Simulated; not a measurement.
# As4Mn4Rb4, PBE: a self-consistent calculation at fixed positions

Program: an electronic-structure code (development build), plane waves with its own PAW datasets. The cell matches entry 1521904 of the Crystallography Open Database, at 0.966 times its volume per atom.

## Input

Lengths are in Å, energies in eV and positions fractional. Keys for the starting density, mixing and convergence are left out.

```yaml
crystal:
  lattice:
    - [4.34998547, 4.34998547, 0.0]
    - [0.0, 4.34998547, 7.972337]
    - [4.34998547, 0.0, 7.972337]
  atoms:
    - { symbol: As, position: [0.1558, 0.3442, 0.8442] }
    - { symbol: As, position: [0.6558, 0.8442, 0.3442] }
    - { symbol: As, position: [0.3442, 0.6558, 0.1558] }
    - { symbol: As, position: [0.8442, 0.1558, 0.6558] }
    - { symbol: Mn, position: [0.0, 0.0, 0.0], spin: 4.5 }
    - { symbol: Mn, position: [0.5, 0.5, 0.5], spin: 4.5 }
    - { symbol: Mn, position: [0.0, 0.5, 0.5], spin: -4.5 }
    - { symbol: Mn, position: [0.5, 0.0, 0.0], spin: -4.5 }
    - { symbol: Rb, position: [0.4283, 0.0717, 0.5717] }
    - { symbol: Rb, position: [0.9283, 0.5717, 0.0717] }
    - { symbol: Rb, position: [0.0717, 0.9283, 0.4283] }
    - { symbol: Rb, position: [0.5717, 0.4283, 0.9283] }
kpoints:
  mp_grid: { grid: [3, 3, 3], shift: [0.0, 0.5, 0.5] }
magnetization:
  spin_polarized: true
scf:
  occupations: { method: fermi_dirac }
hamiltonian:
  pseudopotentials: { kind: paw }
  xc: pbe
basis:
  ecutwfc: 420
```

## Result

- Free energy: -48092.9915 eV per cell, -4007.7493 eV per atom (its zero depends on the PAW datasets)
- Energy extrapolated to zero smearing: -48092.9841 eV per cell
- Valence electrons: 156
- k-points at the start of the run: 6
- Spin: collinear
- Total spin moment of the cell: about 0.0 μB

Electrons near each atom are the smooth valence density's integral over a sphere (radii in Å: As 1.40, Mn 1.40, Rb 1.40). The spheres may overlap, only waves up to 11 Å⁻¹ are summed, and the values aren't ionic charges. The spin moments are the program's own, from other spheres that don't overlap.

| Atom | Electrons | Spin moment, μB |
|---|---|---|
| As 1 | 14.16 | 0.00 |
| As 2 | 14.16 | 0.00 |
| As 3 | 14.16 | 0.00 |
| As 4 | 14.16 | 0.00 |
| Mn 5 | 14.09 | 3.83 |
| Mn 6 | 14.09 | 3.83 |
| Mn 7 | 14.09 | -3.83 |
| Mn 8 | 14.09 | -3.83 |
| Rb 9 | 7.51 | 0.00 |
| Rb 10 | 7.51 | 0.00 |
| Rb 11 | 7.51 | 0.00 |
| Rb 12 | 7.51 | 0.00 |

Long-wave Fourier components of the smooth valence density, as the integral over the cell of the density times exp(-iG·r), in electrons:

| h k l | d, Å | Re | Im |
|---|---|---|---|
| 0 1 1 | 7.972 | 58.4 | 0.00 |
| 0 2 2 | 3.986 | 8.29 | 0.00 |
| 1 0 -1 | 3.818 | 0.00 | -26.3 |
| 1 1 2 | 3.818 | 0.00 | -26.3 |
| 1 2 1 | 3.818 | 0.00 | 26.3 |
| 1 -1 0 | 3.818 | 0.00 | 26.3 |
| 0 1 -1 | 3.076 | -16.5 | 0.00 |
| 2 1 1 | 3.076 | -16.5 | 0.00 |
| 1 2 3 | 2.939 | 0.00 | -43.4 |
| 1 3 2 | 2.939 | 0.00 | 43.4 |
| 1 -2 -1 | 2.939 | 0.00 | 43.4 |
| 1 -1 -2 | 2.939 | 0.00 | -43.4 |
| 0 0 2 | 2.870 | 35.4 | 0.00 |
| 0 2 0 | 2.870 | 35.4 | 0.00 |

This state isn't known to be the ground state.
